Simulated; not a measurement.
# Rb2CaH3I, a composed functional: a self-consistent calculation at fixed positions

Program: an electronic-structure code (development build), plane waves with its own PAW datasets. The cell is a crystal's, with a point defect. It was generated, and needn't be a real material.

## Input

Lengths are in Å, energies in eV and positions fractional. Keys for the starting density, mixing and convergence are left out.

```yaml
crystal:
  lattice:
    - [0.001587, 4.761321, 0.001821]
    - [4.762484, 0.001587, 0.00046]
    - [2.381278, 2.378451, -7.847395]
  atoms:
    - { symbol: Rb, position: [0.358322, 0.381764, 0.306355] }
    - { symbol: Rb, position: [0.592251, 0.682639, 0.710817] }
    - { symbol: Ca, position: [0.049921, 0.013754, 0.978637] }
    - { symbol: H, position: [0.151439, 0.082417, 0.712138] }
    - { symbol: H, position: [0.836017, 0.844776, 0.340054] }
    - { symbol: I, position: [0.02118, 0.480841, 0.977732] }
    - { symbol: H, position: [0.538316, 0.013665, 0.994929] }
kpoints:
  mp_grid: { grid: [4, 4, 3], shift: [0.5, 0.5, 0.5] }
magnetization:
  spin_polarized: false
scf:
  occupations: { method: fermi_dirac }
  lower_state_search: "off"
hamiltonian:
  pseudopotentials: { kind: paw }
  xc: { exchange: slater, correlation: none }
basis:
  ecutwfc: 420
```

## Result

- Free energy: -15146.5066 eV per cell, -2163.7867 eV per atom (its zero depends on the PAW datasets)
- Energy extrapolated to zero smearing: -15146.5066 eV per cell
- Valence electrons: 48
- k-points at the start of the run: 24
- Spin: not polarised

Electrons near each atom are the smooth valence density's integral over a sphere (radii in Å: Rb 1.40, Ca 1.40, H 0.66, I 1.40). The spheres may overlap, only waves up to 11 Å⁻¹ are summed, and the values aren't ionic charges.

| Atom | Electrons |
|---|---|
| Rb 1 | 7.41 |
| Rb 2 | 7.47 |
| Ca 3 | 9.13 |
| H 4 | 0.59 |
| H 5 | 0.53 |
| I 6 | 15.52 |
| H 7 | 0.58 |

Long-wave Fourier components of the smooth valence density, as its integral over the cell times exp(-iG·r), in electrons:

| h k l | d, Å | Re | Im |
|---|---|---|---|
| 0 0 1 | 7.848 | 19.9 | 3.77 |
| 0 1 0 | 4.558 | -10.4 | -0.54 |
| 1 0 0 | 4.557 | 11.4 | -5.17 |
| 0 1 1 | 4.557 | -10.9 | -1.24 |
| 1 0 1 | 4.555 | 15.6 | -1.69 |
| 0 0 2 | 3.924 | 9.11 | 6.68 |
| 1 0 -1 | 3.523 | 22.6 | -4.24 |
| 0 1 -1 | 3.522 | 3.35 | -3.29 |
| 0 1 2 | 3.522 | 3.65 | -6.03 |
| 1 0 2 | 3.520 | 25.0 | 2.51 |
| 1 1 1 | 3.368 | 5.03 | -3.55 |
| 1 -1 0 | 3.366 | 4.74 | 4.50 |
| 1 1 0 | 3.096 | -7.07 | -1.94 |
| 1 1 2 | 3.095 | -10.1 | -2.58 |

This state isn't known to be the ground state.
